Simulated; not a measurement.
# Zr2Al4C5, PBE: a self-consistent calculation at fixed positions

Program: an electronic-structure code (development build), plane waves with its own PAW datasets. The cell is strained, with displaced atoms. It was generated, and needn't be a real material.

## Input

Lengths are in Å, energies in eV and positions fractional. Keys for the starting density, mixing and convergence are left out.

```yaml
crystal:
  lattice:
    - [3.423699, 0.010055, 0.041868]
    - [-1.703141, 2.985032, -0.01798]
    - [-1.536906, 1.005676, 13.974868]
  atoms:
    - { symbol: Zr, position: [0.63967, 0.362139, 0.888203] }
    - { symbol: Al, position: [0.172787, 0.819061, 0.527586] }
    - { symbol: Al, position: [0.345778, 0.638729, 0.057083] }
    - { symbol: C, position: [0.992633, 0.005028, 0.002496] }
    - { symbol: C, position: [0.278149, 0.734247, 0.797099] }
    - { symbol: Al, position: [0.070091, 0.922522, 0.205843] }
    - { symbol: Zr, position: [0.90932, 0.094707, 0.693238] }
    - { symbol: C, position: [0.536668, 0.471254, 0.59287] }
    - { symbol: C, position: [0.401809, 0.592506, 0.201968] }
    - { symbol: Al, position: [0.442072, 0.555355, 0.348346] }
    - { symbol: C, position: [0.129295, 0.865704, 0.387815] }
kpoints:
  mp_grid: { grid: [6, 6, 2], shift: [0.0, 0.0, 0.5] }
magnetization:
  spin_polarized: false
scf:
  occupations: { method: fermi_dirac }
  lower_state_search: "off"
hamiltonian:
  pseudopotentials: { kind: paw }
  xc: pbe
basis:
  ecutwfc: 420
```

## Result

- Free energy: -11775.7284 eV per cell, -1070.5208 eV per atom (its zero depends on the PAW datasets)
- Energy extrapolated to zero smearing: -11775.6931 eV per cell
- Valence electrons: 56
- k-points at the start of the run: 36
- Spin: not polarised

Electrons near each atom are the smooth valence density's integral over a sphere (radii in Å: Zr 1.40, Al 1.40, C 1.06). The spheres may overlap, only waves up to 11 Å⁻¹ are summed, and the values aren't ionic charges.

| Atom | Electrons |
|---|---|
| Zr 1 | 10.05 |
| Al 2 | 2.52 |
| Al 3 | 2.63 |
| C 4 | 3.76 |
| C 5 | 3.75 |
| Al 6 | 2.77 |
| Zr 7 | 10.05 |
| C 8 | 3.76 |
| C 9 | 4.08 |
| Al 10 | 2.72 |
| C 11 | 3.88 |

Long-wave Fourier components of the smooth valence density, as its integral over the cell times exp(-iG·r), in electrons:

| h k l | d, Å | Re | Im |
|---|---|---|---|
| 0 0 1 | 13.992 | 3.74 | 12.4 |
| 0 0 2 | 6.996 | -5.34 | 2.29 |
| 0 0 3 | 4.664 | 3.34 | 3.44 |
| 0 0 4 | 3.498 | -4.90 | 6.87 |
| 0 1 0 | 2.982 | 0.25 | -1.37 |
| 1 0 0 | 2.975 | 0.40 | 1.45 |
| 0 1 1 | 2.961 | 4.61 | -0.82 |
| 1 -1 -1 | 2.952 | -0.58 | -1.13 |
| 1 -1 0 | 2.942 | 4.52 | -0.58 |
| 1 0 -1 | 2.939 | 4.50 | 0.89 |
| 1 0 1 | 2.882 | -8.73 | 3.54 |
| 0 1 -1 | 2.874 | -8.57 | -3.75 |
| 1 -1 -2 | 2.837 | -8.96 | -1.43 |
| 0 1 2 | 2.818 | -0.94 | -3.23 |

This state isn't known to be the ground state.
